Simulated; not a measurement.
# Hf2Be4, r2SCAN: a self-consistent calculation at fixed positions

Program: an electronic-structure code (development build), plane waves with its own PAW datasets. The cell is a known structure type with other elements put in, at an estimated volume. It was generated, and needn't be a real material.

## Input

Lengths are in Å, energies in eV and positions fractional. Keys for the starting density, mixing and convergence are left out.

```yaml
crystal:
  lattice:
    - [0.0, 3.350524, 3.350524]
    - [3.350524, 0.0, 3.350524]
    - [3.350524, 3.350524, 0.0]
  atoms:
    - { symbol: Hf, position: [0.0, 0.0, 0.0] }
    - { symbol: Hf, position: [0.25, 0.25, 0.25] }
    - { symbol: Be, position: [0.625, 0.625, 0.625] }
    - { symbol: Be, position: [0.125, 0.625, 0.625] }
    - { symbol: Be, position: [0.625, 0.625, 0.125] }
    - { symbol: Be, position: [0.625, 0.125, 0.625] }
kpoints:
  mp_grid: { grid: [5, 5, 5], shift: [0.0, 0.0, 0.0] }
magnetization:
  spin_polarized: false
scf:
  occupations: { method: fermi_dirac, width: 0.066 }
  lower_state_search: "off"
hamiltonian:
  pseudopotentials: { kind: paw }
  xc: r2scan
basis:
  ecutwfc: 500
```

## Result

- Free energy: -31840.0476 eV per cell, -5306.6746 eV per atom (its zero depends on the PAW datasets)
- Energy extrapolated to zero smearing: -31840.0112 eV per cell
- Valence electrons: 60
- k-points at the start of the run: 10
- Spin: not polarised

Electrons near each atom are the smooth valence density's integral over a sphere (radii in Å: Hf 1.40, Be 1.31). The spheres may overlap, only waves up to 11 Å⁻¹ are summed, and the values aren't ionic charges.

| Atom | Electrons |
|---|---|
| Hf 1 | 24.17 |
| Hf 2 | 24.17 |
| Be 3 | 2.10 |
| Be 4 | 2.10 |
| Be 5 | 2.10 |
| Be 6 | 2.10 |

Long-wave Fourier components of the smooth valence density, as the integral over the cell of the density times exp(-iG·r), in electrons:

| h k l | d, Å | Re | Im |
|---|---|---|---|
| 0 0 1 | 3.869 | 18.6 | -18.6 |
| 0 1 0 | 3.869 | 18.6 | -18.6 |
| 1 0 0 | 3.869 | 18.6 | -18.6 |
| 1 1 1 | 3.869 | 18.6 | 18.6 |
| 0 1 -1 | 2.369 | 28.8 | 0.00 |
| 1 0 -1 | 2.369 | 28.8 | 0.00 |
| 1 1 2 | 2.369 | 28.8 | 0.00 |
| 1 -1 0 | 2.369 | 28.8 | 0.00 |
| 1 2 1 | 2.369 | 28.8 | 0.00 |
| 2 1 1 | 2.369 | 28.8 | 0.00 |
| 0 1 2 | 2.020 | 12.4 | 12.4 |
| 0 2 1 | 2.020 | 12.4 | 12.4 |
| 1 0 2 | 2.020 | 12.4 | 12.4 |
| 1 1 -1 | 2.020 | 12.4 | -12.4 |

This state isn't known to be the ground state.
